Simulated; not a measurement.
# Sr2Au2Sn2, r2SCAN: a self-consistent calculation at fixed positions

Program: an electronic-structure code (development build), plane waves with its own PAW datasets. The cell is a known structure type with other elements put in, then strained and with its atoms displaced. It was generated, and needn't be a real material.

## Input

Lengths are in Å, energies in eV and positions fractional. Keys for the starting density, mixing and convergence are left out.

```yaml
crystal:
  lattice:
    - [2.341554, 4.06183, 0.010398]
    - [-2.338116, 4.059845, 0.00426]
    - [0.011107, 0.015314, 8.658073]
  atoms:
    - { symbol: Sr, position: [0.316419, 0.353481, 0.240252] }
    - { symbol: Sr, position: [0.624311, 0.695438, 0.757855] }
    - { symbol: Au, position: [0.002522, 0.989303, 0.999091] }
    - { symbol: Au, position: [0.012543, 0.004246, 0.498704] }
    - { symbol: Sn, position: [0.350082, 0.317037, 0.75146] }
    - { symbol: Sn, position: [0.678819, 0.667423, 0.2502] }
kpoints:
  mp_grid: { grid: [5, 5, 2], shift: [0.5, 0.5, 0.0] }
magnetization:
  spin_polarized: false
scf:
  occupations: { method: cold, width: 0.0311 }
  lower_state_search: "off"
hamiltonian:
  pseudopotentials: { kind: paw }
  xc: r2scan
basis:
  ecutwfc: 500
```

## Result

- Free energy: -45510.8893 eV per cell, -7585.1482 eV per atom (its zero depends on the PAW datasets)
- Energy extrapolated to zero smearing: -45510.8895 eV per cell
- Valence electrons: 86
- k-points at the start of the run: 26
- Spin: not polarised

Electrons near each atom are the smooth valence density's integral over a sphere (radii in Å: Sr 1.40, Au 1.40, Sn 1.40). The spheres may overlap, only waves up to 11 Å⁻¹ are summed, and the values aren't ionic charges.

| Atom | Electrons |
|---|---|
| Sr 1 | 8.31 |
| Sr 2 | 8.33 |
| Au 3 | 17.73 |
| Au 4 | 17.70 |
| Sn 5 | 12.40 |
| Sn 6 | 12.39 |

Long-wave Fourier components of the smooth valence density, as its integral over the cell times exp(-iG·r), in electrons:

| h k l | d, Å | Re | Im |
|---|---|---|---|
| 0 0 1 | 8.658 | 1.08 | -0.05 |
| 0 0 2 | 4.329 | -4.12 | 0.48 |
| 1 1 0 | 4.061 | 12.6 | -0.52 |
| 1 0 0 | 4.056 | 11.8 | -1.74 |
| 0 1 0 | 4.053 | 14.0 | 1.04 |
| 1 1 1 | 3.682 | -6.26 | 3.27 |
| 1 0 1 | 3.679 | 6.77 | -2.60 |
| 0 1 -1 | 3.672 | -7.51 | -1.14 |
| 1 1 -1 | 3.671 | 5.71 | 1.31 |
| 0 1 1 | 3.670 | 6.78 | 3.52 |
| 1 0 -1 | 3.667 | -7.46 | 3.91 |
| 1 1 2 | 2.967 | 36.6 | -0.56 |
| 1 0 2 | 2.966 | 35.7 | -0.84 |
| 0 1 -2 | 2.959 | 35.4 | -0.24 |

This state isn't known to be the ground state.
